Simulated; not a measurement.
# HgLu, PBE: a self-consistent calculation at fixed positions

Program: an electronic-structure code (development build), plane waves with its own PAW datasets. The cell is disordered. It was generated, and needn't be a real material.

## Input

Lengths are in Å, energies in eV and positions fractional. Keys for the starting density, mixing and convergence are left out.

```yaml
crystal:
  lattice:
    - [4.043041, 0.534686, 0.632206]
    - [0.628404, 3.925194, -0.134609]
    - [0.159022, -0.042721, 3.481574]
  atoms:
    - { symbol: Hg, position: [0.333155, 0.905288, 0.93134] }
    - { symbol: Lu, position: [0.004084, 0.497176, 0.502804] }
kpoints:
  mp_grid: { grid: [5, 5, 5], shift: [0.5, 0.0, 0.5] }
magnetization:
  spin_polarized: false
scf:
  occupations: { method: fermi_dirac }
  lower_state_search: "off"
hamiltonian:
  pseudopotentials: { kind: paw }
  xc: pbe
basis:
  ecutwfc: 420
```

## Result

- Free energy: -28546.0339 eV per cell, -14273.0169 eV per atom (its zero depends on the PAW datasets)
- Energy extrapolated to zero smearing: -28546.0077 eV per cell
- Valence electrons: 45
- k-points at the start of the run: 63
- Spin: not polarised

Electrons near each atom are the smooth valence density's integral over a sphere (radii in Å: Hg 1.40, Lu 1.40). The spheres may overlap, only waves up to 11 Å⁻¹ are summed, and the values aren't ionic charges.

| Atom | Electrons |
|---|---|
| Hg 1 | 18.75 |
| Lu 2 | 22.85 |

Long-wave Fourier components of the smooth valence density, as its integral over the cell times exp(-iG·r), in electrons:

| h k l | d, Å | Re | Im |
|---|---|---|---|
| 1 0 0 | 3.872 | 12.0 | -13.4 |
| 0 1 0 | 3.803 | -7.07 | 7.90 |
| 0 0 1 | 3.401 | -5.77 | 6.07 |
| 1 1 0 | 3.222 | -16.8 | -13.0 |
| 1 0 1 | 2.882 | -17.8 | -11.2 |
| 0 1 -1 | 2.670 | 26.9 | 2.37 |
| 1 1 1 | 2.459 | 20.0 | -9.28 |
| 0 1 1 | 2.419 | 20.0 | 8.48 |
| 1 -1 0 | 2.388 | -23.5 | -3.64 |
| 1 0 -1 | 2.319 | -22.1 | -5.36 |
| 1 1 -1 | 2.235 | 10.8 | -8.29 |
| 1 -1 1 | 2.163 | 8.12 | -7.47 |
| 2 1 0 | 1.973 | -19.3 | 3.67 |
| 1 2 0 | 1.945 | 16.8 | -5.64 |

This state isn't known to be the ground state.
